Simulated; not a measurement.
# K2H8Al2, PBE: a self-consistent calculation at fixed positions

Program: an electronic-structure code (development build), plane waves with its own PAW datasets. The cell is strained, with displaced atoms. It was generated, and needn't be a real material.

## Input

Lengths are in Å, energies in eV and positions fractional. Keys for the starting density, mixing and convergence are left out.

```yaml
crystal:
  lattice:
    - [-0.007855, 5.341731, -0.005309]
    - [5.322324, -0.007855, -0.006472]
    - [2.664762, 2.673114, -6.195838]
  atoms:
    - { symbol: K, position: [0.387902, 0.099181, 0.760603] }
    - { symbol: K, position: [0.63901, 0.8637, 0.263195] }
    - { symbol: H, position: [0.880883, 0.807322, 0.932999] }
    - { symbol: H, position: [0.288382, 0.202998, 0.414308] }
    - { symbol: H, position: [0.654771, 0.279218, 0.928118] }
    - { symbol: H, position: [0.798321, 0.43912, 0.396061] }
    - { symbol: H, position: [0.144514, 0.201869, 0.060163] }
    - { symbol: H, position: [0.700699, 0.797485, 0.579534] }
    - { symbol: H, position: [0.332491, 0.720408, 0.062652] }
    - { symbol: H, position: [0.233305, 0.664452, 0.556881] }
    - { symbol: Al, position: [0.890819, 0.616816, 0.74016] }
    - { symbol: Al, position: [0.123404, 0.340675, 0.264235] }
kpoints:
  mp_grid: { grid: [4, 4, 3], shift: [0.5, 0.0, 0.5] }
magnetization:
  spin_polarized: false
scf:
  occupations: { method: fermi_dirac }
  lower_state_search: "off"
hamiltonian:
  pseudopotentials: { kind: paw }
  xc: pbe
basis:
  ecutwfc: 420
```

## Result

- Free energy: -4277.4371 eV per cell, -356.4531 eV per atom (its zero depends on the PAW datasets)
- Energy extrapolated to zero smearing: -4277.4371 eV per cell
- Valence electrons: 32
- k-points at the start of the run: 24
- Spin: not polarised

Electrons near each atom are the smooth valence density's integral over a sphere (radii in Å: K 1.40, H 0.66, Al 1.40). The spheres may overlap, only waves up to 11 Å⁻¹ are summed, and the values aren't ionic charges.

| Atom | Electrons |
|---|---|
| K 1 | 7.87 |
| K 2 | 7.88 |
| H 3 | 0.61 |
| H 4 | 0.69 |
| H 5 | 0.62 |
| H 6 | 0.64 |
| H 7 | 0.63 |
| H 8 | 0.65 |
| H 9 | 0.61 |
| H 10 | 0.65 |
| Al 11 | 1.89 |
| Al 12 | 2.02 |

Long-wave Fourier components of the smooth valence density, as its integral over the cell times exp(-iG·r), in electrons:

| h k l | d, Å | Re | Im |
|---|---|---|---|
| 0 0 1 | 6.190 | -0.13 | -0.20 |
| 1 0 1 | 4.908 | 6.70 | -1.63 |
| 1 0 0 | 4.901 | -7.30 | 0.53 |
| 0 1 1 | 4.894 | 6.65 | 0.10 |
| 0 1 0 | 4.885 | 7.62 | 1.47 |
| 1 -1 0 | 3.776 | -0.01 | -0.29 |
| 1 1 1 | 3.765 | 0.56 | 0.65 |
| 1 0 2 | 3.269 | 4.84 | -1.98 |
| 0 1 2 | 3.265 | -5.17 | 0.47 |
| 1 0 -1 | 3.263 | -5.46 | 0.21 |
| 0 1 -1 | 3.257 | -4.38 | -2.00 |
| 1 -1 -1 | 3.224 | -11.4 | 1.57 |
| 1 -1 1 | 3.223 | 11.5 | -3.01 |
| 1 1 2 | 3.221 | 11.6 | -1.32 |

This state isn't known to be the ground state.
